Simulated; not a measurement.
# LiPtGa2, a composed functional: a self-consistent calculation at fixed positions

Program: an electronic-structure code (development build), plane waves with its own PAW datasets. The cell is a known structure type with other elements put in, at an estimated volume, with no exact symmetry. It was generated, and needn't be a real material.

## Input

Lengths are in Å, energies in eV and positions fractional. Keys for the starting density, mixing and convergence are left out.

```yaml
crystal:
  lattice:
    - [-0.04358093, 3.11982164, 3.1142702]
    - [2.95733255, 0.08785965, 2.98283063]
    - [3.0369504, 3.06799891, 0.0082418]
  atoms:
    - { symbol: Li, position: [0.006515, 0.01085, 0.970071] }
    - { symbol: Pt, position: [0.471871, 0.516844, 0.49535] }
    - { symbol: Ga, position: [0.239338, 0.25461, 0.249761] }
    - { symbol: Ga, position: [0.767594, 0.761858, 0.751113] }
kpoints:
  mp_grid: { grid: [5, 5, 5], shift: [0.5, 0.5, 0.5] }
magnetization:
  spin_polarized: false
scf:
  occupations: { method: fermi_dirac, width: 0.1372 }
  lower_state_search: "off"
hamiltonian:
  pseudopotentials: { kind: paw }
  xc:
    exchange: { pbe: { weight: 1.0, kappa: 0.961, mu: 0.1888 } }
    correlation: { pbe: { weight: 1.0, beta: 0.04 } }
basis:
  ecutwfc: 420
```

## Result

- Free energy: -20261.9544 eV per cell, -5065.4886 eV per atom (its zero depends on the PAW datasets)
- Energy extrapolated to zero smearing: -20261.9281 eV per cell
- Valence electrons: 47
- k-points at the start of the run: 63
- Spin: not polarised

Electrons near each atom are the smooth valence density's integral over a sphere (radii in Å: Li 1.40, Pt 1.40, Ga 1.40). The spheres may overlap, only waves up to 11 Å⁻¹ are summed, and the values aren't ionic charges.

| Atom | Electrons |
|---|---|
| Li 1 | 3.09 |
| Pt 2 | 17.25 |
| Ga 3 | 12.26 |
| Ga 4 | 12.26 |

Long-wave Fourier components of the smooth valence density, as its integral over the cell times exp(-iG·r), in electrons:

| h k l | d, Å | Re | Im |
|---|---|---|---|
| 1 0 0 | 3.594 | -8.58 | -2.36 |
| 1 1 1 | 3.525 | -12.6 | -0.91 |
| 0 0 1 | 3.514 | -10.3 | 0.03 |
| 0 1 0 | 3.393 | -9.57 | 1.12 |
| 1 0 1 | 3.047 | -5.58 | 3.00 |
| 1 1 0 | 3.040 | -5.29 | 1.91 |
| 0 1 1 | 3.017 | -5.44 | 0.39 |
| 2 1 1 | 2.204 | 23.2 | 0.66 |
| 1 0 -1 | 2.187 | 23.5 | 0.45 |
| 1 1 2 | 2.158 | 23.1 | 0.17 |
| 1 -1 0 | 2.130 | 22.7 | 2.43 |
| 0 1 -1 | 2.104 | 22.6 | -2.01 |
| 1 2 1 | 2.099 | 22.4 | -1.84 |
| 2 1 0 | 1.875 | -6.61 | -1.34 |

This state isn't known to be the ground state.
